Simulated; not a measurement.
# Sb8Te6, revPBE: a self-consistent calculation at fixed positions

Program: an electronic-structure code (development build), plane waves with its own PAW datasets. The cell is a slab in vacuum. It was generated, and needn't be a real material.

## Input

Lengths are in Å, energies in eV and positions fractional. Keys for the starting density, mixing and convergence are left out.

```yaml
crystal:
  lattice:
    - [7.489907, 0.0, 0.0]
    - [-2.926919, 27.905199, 0.0]
    - [0.0, 0.0, 17.35284104]
  atoms:
    - { symbol: Sb, position: [0.954246, 0.042233, 0.5059166] }
    - { symbol: Sb, position: [0.563851, 0.960985, 0.50713081] }
    - { symbol: Sb, position: [0.290764, 0.10098, 0.49628668] }
    - { symbol: Sb, position: [0.244394, 0.900072, 0.50723308] }
    - { symbol: Sb, position: [0.999847, 0.248219, 0.49217938] }
    - { symbol: Sb, position: [0.506368, 0.761957, 0.50496253] }
    - { symbol: Sb, position: [0.738437, 0.396364, 0.51016667] }
    - { symbol: Sb, position: [0.786944, 0.612672, 0.48983334] }
    - { symbol: Te, position: [0.654747, 0.184143, 0.48994247] }
    - { symbol: Te, position: [0.866781, 0.812984, 0.49582955] }
    - { symbol: Te, position: [0.360563, 0.319908, 0.49781731] }
    - { symbol: Te, position: [0.136478, 0.687137, 0.49185678] }
    - { symbol: Te, position: [0.056766, 0.459981, 0.49938089] }
    - { symbol: Te, position: [0.438146, 0.547912, 0.50383549] }
kpoints:
  mp_grid: { grid: [3, 1, 1], shift: [0.0, 0.5, 0.0] }
magnetization:
  spin_polarized: false
scf:
  occupations: { method: fermi_dirac }
  lower_state_search: "off"
hamiltonian:
  pseudopotentials: { kind: paw }
  xc: revpbe
efield:
  axis: 3
  dipole_correction: true
basis:
  ecutwfc: 420
```

## Result

- Free energy: -93829.5224 eV per cell, -6702.1087 eV per atom (its zero depends on the PAW datasets)
- Energy extrapolated to zero smearing: -93829.1901 eV per cell
- Valence electrons: 216
- k-points at the start of the run: 2
- Spin: not polarised

Electrons near each atom are the smooth valence density's integral over a sphere (radii in Å: Sb 1.40, Te 1.40). The spheres may overlap, only waves up to 11 Å⁻¹ are summed, and the values aren't ionic charges.

| Atom | Electrons |
|---|---|
| Sb 1 | 12.84 |
| Sb 2 | 12.87 |
| Sb 3 | 12.83 |
| Sb 4 | 12.86 |
| Sb 5 | 12.76 |
| Sb 6 | 12.77 |
| Sb 7 | 12.79 |
| Sb 8 | 12.75 |
| Te 9 | 13.89 |
| Te 10 | 13.90 |
| Te 11 | 13.87 |
| Te 12 | 13.88 |
| Te 13 | 13.90 |
| Te 14 | 13.87 |

Long-wave Fourier components of the smooth valence density, as the integral over the cell of the density times exp(-iG·r), in electrons:

| h k l | d, Å | Re | Im |
|---|---|---|---|
| 0 1 0 | 27.905 | 0.02 | 1.40 |
| 0 0 1 | 17.353 | -211 | -0.85 |
| 0 1 1 | 14.736 | -0.74 | -0.43 |
| 0 1 -1 | 14.736 | 0.69 | -2.33 |
| 0 2 0 | 13.953 | -4.51 | 0.12 |
| 0 2 1 | 10.874 | 1.02 | 3.20 |
| 0 2 -1 | 10.874 | 7.78 | -3.50 |
| 0 3 0 | 9.302 | 0.33 | -2.34 |
| 0 0 2 | 8.676 | 199 | 1.59 |
| 0 1 2 | 8.285 | 1.38 | -0.47 |
| 0 1 -2 | 8.285 | -1.32 | 3.12 |
| 0 3 1 | 8.198 | 0.98 | 3.01 |
| 0 3 -1 | 8.198 | -1.58 | 1.65 |
| 1 0 0 | 7.449 | 1.56 | -0.44 |

This state isn't known to be the ground state.
